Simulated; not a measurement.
# MgCl2O2H4, HSE06: a self-consistent calculation at fixed positions

Program: an electronic-structure code (development build), plane waves with its own PAW datasets. The cell is strained, with displaced atoms. It was generated, and needn't be a real material.

## Input

Lengths are in Å, energies in eV and positions fractional. Keys for the starting density, mixing and convergence are left out.

```yaml
crystal:
  lattice:
    - [3.671462, 4.259993, 0.010507]
    - [3.697396, -4.282462, -0.031149]
    - [0.550343, -0.019186, -3.570727]
  atoms:
    - { symbol: Mg, position: [0.996603, 0.007876, 0.996326] }
    - { symbol: Cl, position: [0.238526, 0.243425, 0.422448] }
    - { symbol: Cl, position: [0.77074, 0.759075, 0.544801] }
    - { symbol: O, position: [0.234528, 0.758357, 0.996269] }
    - { symbol: O, position: [0.765597, 0.232271, 0.017444] }
    - { symbol: H, position: [0.409502, 0.791713, 0.985568] }
    - { symbol: H, position: [0.185539, 0.583017, 0.028907] }
    - { symbol: H, position: [0.592777, 0.199973, 0.027127] }
    - { symbol: H, position: [0.827843, 0.403575, 0.983388] }
kpoints:
  mp_grid: { grid: [2, 2, 3], shift: [0, 0, 0] }
magnetization:
  spin_polarized: false
scf:
  occupations: { method: cold, width: 0.0445 }
hamiltonian:
  pseudopotentials: { kind: paw }
  xc: hse06
basis:
  ecutwfc: 420
```

## Result

The hybrid ran on the mesh above. Its free energy and density were then corrected to a 3×3×5 mesh, by adding the change that a PBE run showed between the two meshes.

- Free energy: -5289.3588 eV per cell, -587.7065 eV per atom (its zero depends on the PAW datasets)
- Valence electrons: 40
- k-points at the start of the run: 8
- Spin: not polarised

Electrons near each atom are the smooth valence density's integral over a sphere (radii in Å: Mg 1.40, Cl 1.28, O 0.95, H 0.66). The spheres may overlap, only waves up to 11 Å⁻¹ are summed, and the values aren't ionic charges.

| Atom | Electrons |
|---|---|
| Mg 1 | 9.34 |
| Cl 2 | 6.29 |
| Cl 3 | 6.29 |
| O 4 | 6.04 |
| O 5 | 6.08 |
| H 6 | 1.03 |
| H 7 | 1.01 |
| H 8 | 1.05 |
| H 9 | 1.02 |

Long-wave Fourier components of the smooth valence density, as its integral over the cell times exp(-iG·r), in electrons:

| h k l | d, Å | Re | Im |
|---|---|---|---|
| 0 1 0 | 5.553 | 9.29 | -0.41 |
| 1 0 0 | 5.528 | 10.3 | 0.13 |
| 1 -1 0 | 4.271 | 5.63 | 0.80 |
| 1 1 0 | 3.640 | 9.50 | 0.42 |
| 0 0 1 | 3.569 | 11.3 | -1.19 |
| 0 1 1 | 3.189 | 3.51 | -0.53 |
| 1 0 1 | 3.163 | 4.69 | -0.02 |
| 1 0 -1 | 2.857 | 8.71 | -0.25 |
| 0 1 -1 | 2.845 | 9.87 | -0.69 |
| 0 2 0 | 2.776 | -8.47 | -1.10 |
| 1 1 1 | 2.772 | 21.5 | 0.18 |
| 2 0 0 | 2.764 | -8.09 | 0.71 |
| 1 -1 -1 | 2.752 | -8.80 | 1.00 |
| 1 -1 1 | 2.726 | -8.27 | 0.92 |

This state isn't known to be the ground state.
